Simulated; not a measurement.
# Ge2Au2Sr, PBE with spin-orbit coupling: a self-consistent calculation at fixed positions

Program: an electronic-structure code (development build), plane waves with its own PAW datasets. The cell is a known structure type with other elements put in, at an estimated volume. It was generated, and needn't be a real material.

## Input

Lengths are in Å, energies in eV and positions fractional. Keys for the starting density, mixing and convergence are left out.

```yaml
crystal:
  lattice:
    - [0.0, 4.400229, 0.0]
    - [4.400229, 0.0, 0.0]
    - [2.200114, 2.200114, -5.364324]
  atoms:
    - { symbol: Ge, position: [0.386, 0.386, 0.228] }
    - { symbol: Ge, position: [0.614, 0.614, 0.772] }
    - { symbol: Au, position: [0.75, 0.25, 0.5] }
    - { symbol: Au, position: [0.25, 0.75, 0.5] }
    - { symbol: Sr, position: [0.0, 0.0, 0.0] }
kpoints:
  mp_grid: { grid: [5, 5, 4], shift: [0.5, 0.5, 0.0] }
magnetization:
  noncollinear: true
  spin_orbit: true
scf:
  occupations: { method: fermi_dirac }
hamiltonian:
  pseudopotentials: { kind: paw_fr }
  xc: pbe
basis:
  ecutwfc: 420
```

## Result

- Free energy: -38511.0309 eV per cell, -7702.2062 eV per atom (its zero depends on the PAW datasets)
- Energy extrapolated to zero smearing: -38511.0053 eV per cell
- Valence electrons: 76
- k-points at the start of the run: 33
- Spin: spinor wavefunctions, with every site's spin moment under 0.01 μB

Electrons near each atom are the smooth valence density's integral over a sphere (radii in Å: Ge 1.40, Au 1.40, Sr 1.40). The spheres may overlap, only waves up to 11 Å⁻¹ are summed, and the values aren't ionic charges.

| Atom | Electrons |
|---|---|
| Ge 1 | 13.11 |
| Ge 2 | 13.11 |
| Au 3 | 17.93 |
| Au 4 | 17.93 |
| Sr 5 | 8.06 |

Long-wave Fourier components of the smooth valence density, as its integral over the cell times exp(-iG·r), in electrons:

| h k l | d, Å | Re | Im |
|---|---|---|---|
| 0 0 1 | 5.364 | -21.5 | 0.00 |
| 0 1 0 | 4.071 | -10.6 | 0.00 |
| 0 1 1 | 4.071 | -10.6 | 0.00 |
| 1 0 0 | 4.071 | -10.6 | 0.00 |
| 1 0 1 | 4.071 | -10.6 | 0.00 |
| 1 1 1 | 3.111 | 0.33 | 0.00 |
| 1 -1 0 | 3.111 | 0.34 | 0.00 |
| 0 1 2 | 2.775 | 14.2 | 0.00 |
| 0 1 -1 | 2.775 | 14.2 | 0.00 |
| 1 0 2 | 2.775 | 14.2 | 0.00 |
| 1 0 -1 | 2.775 | 14.2 | 0.00 |
| 1 1 0 | 2.692 | 27.5 | 0.00 |
| 1 1 2 | 2.692 | 27.5 | 0.00 |
| 1 -1 1 | 2.692 | 27.5 | 0.00 |

This state isn't known to be the ground state.
